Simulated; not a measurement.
# KEuS2, PBE with spin-orbit coupling: a self-consistent calculation at fixed positions

Program: an electronic-structure code (development build), plane waves with its own PAW datasets. The cell is a known structure type with other elements put in, at an estimated volume. It was generated, and needn't be a real material.

## Input

Lengths are in Å, energies in eV and positions fractional. Keys for the starting density, mixing and convergence are left out.

```yaml
crystal:
  lattice:
    - [4.248596, 0.0, 0.0]
    - [-2.124298, 3.679395, 0.0]
    - [-2.124298, 1.226465, 7.450679]
  atoms:
    - { symbol: K, position: [0.0, 0.0, 0.0] }
    - { symbol: Eu, position: [0.5, 0.5, 0.5], spin: 7, spin_axis: [1.0, 0.0, 0.0] }
    - { symbol: S, position: [0.23595, 0.76405, 0.70785] }
    - { symbol: S, position: [0.76405, 0.23595, 0.29215] }
kpoints:
  mp_grid: { grid: [5, 5, 3], shift: [0.0, 0.0, 0.0] }
magnetization:
  noncollinear: true
  spin_orbit: true
scf:
  occupations: { method: fermi_dirac }
hamiltonian:
  pseudopotentials: { kind: paw_fr }
  xc: pbe
basis:
  ecutwfc: 420
```

## Result

- Free energy: -12124.2919 eV per cell, -3031.0730 eV per atom (its zero depends on the PAW datasets)
- Energy extrapolated to zero smearing: -12124.2228 eV per cell
- Valence electrons: 38
- k-points at the start of the run: 38
- Spin: spinor wavefunctions
- Total spin moment of the cell: about (0.0, 0.0, -6.0) μB

Electrons near each atom are the smooth valence density's integral over a sphere (radii in Å: K 1.40, Eu 1.40, S 1.32). The spheres may overlap, only waves up to 11 Å⁻¹ are summed, and the values aren't ionic charges. The spin moments are the program's own, under a smooth weight round each atom that overlaps its neighbours', so an atom can show some of a neighbour's spin and they needn't add up to the total.

| Atom | Electrons | Spin moment (x, y, z), μB |
|---|---|---|
| K 1 | 7.83 | 0.00, 0.00, 0.00 |
| Eu 2 | 14.64 | -0.04, 0.00, -6.02 |
| S 3 | 5.29 | 0.00, 0.00, 0.14 |
| S 4 | 5.29 | 0.00, 0.00, 0.14 |

Long-wave Fourier components of the smooth valence density, as its integral over the cell times exp(-iG·r), in electrons:

| h k l | d, Å | Re | Im |
|---|---|---|---|
| 0 0 1 | 7.451 | -9.97 | 0.00 |
| 0 0 2 | 3.725 | 11.0 | 0.00 |
| 0 1 0 | 3.631 | -4.60 | 0.00 |
| 1 0 0 | 3.631 | -4.60 | 0.00 |
| 1 -1 -1 | 3.631 | -4.60 | 0.00 |
| 0 1 1 | 3.495 | 9.91 | 0.00 |
| 1 0 -1 | 3.495 | 9.91 | 0.00 |
| 1 -1 0 | 3.495 | 9.91 | 0.00 |
| 0 1 -1 | 3.073 | 20.2 | 0.00 |
| 1 0 1 | 3.073 | 20.2 | 0.00 |
| 1 -1 -2 | 3.073 | 20.2 | 0.00 |
| 0 1 2 | 2.841 | -2.30 | 0.00 |
| 1 0 -2 | 2.841 | -2.30 | 0.00 |
| 1 -1 1 | 2.841 | -2.30 | 0.00 |

This state isn't known to be the ground state.
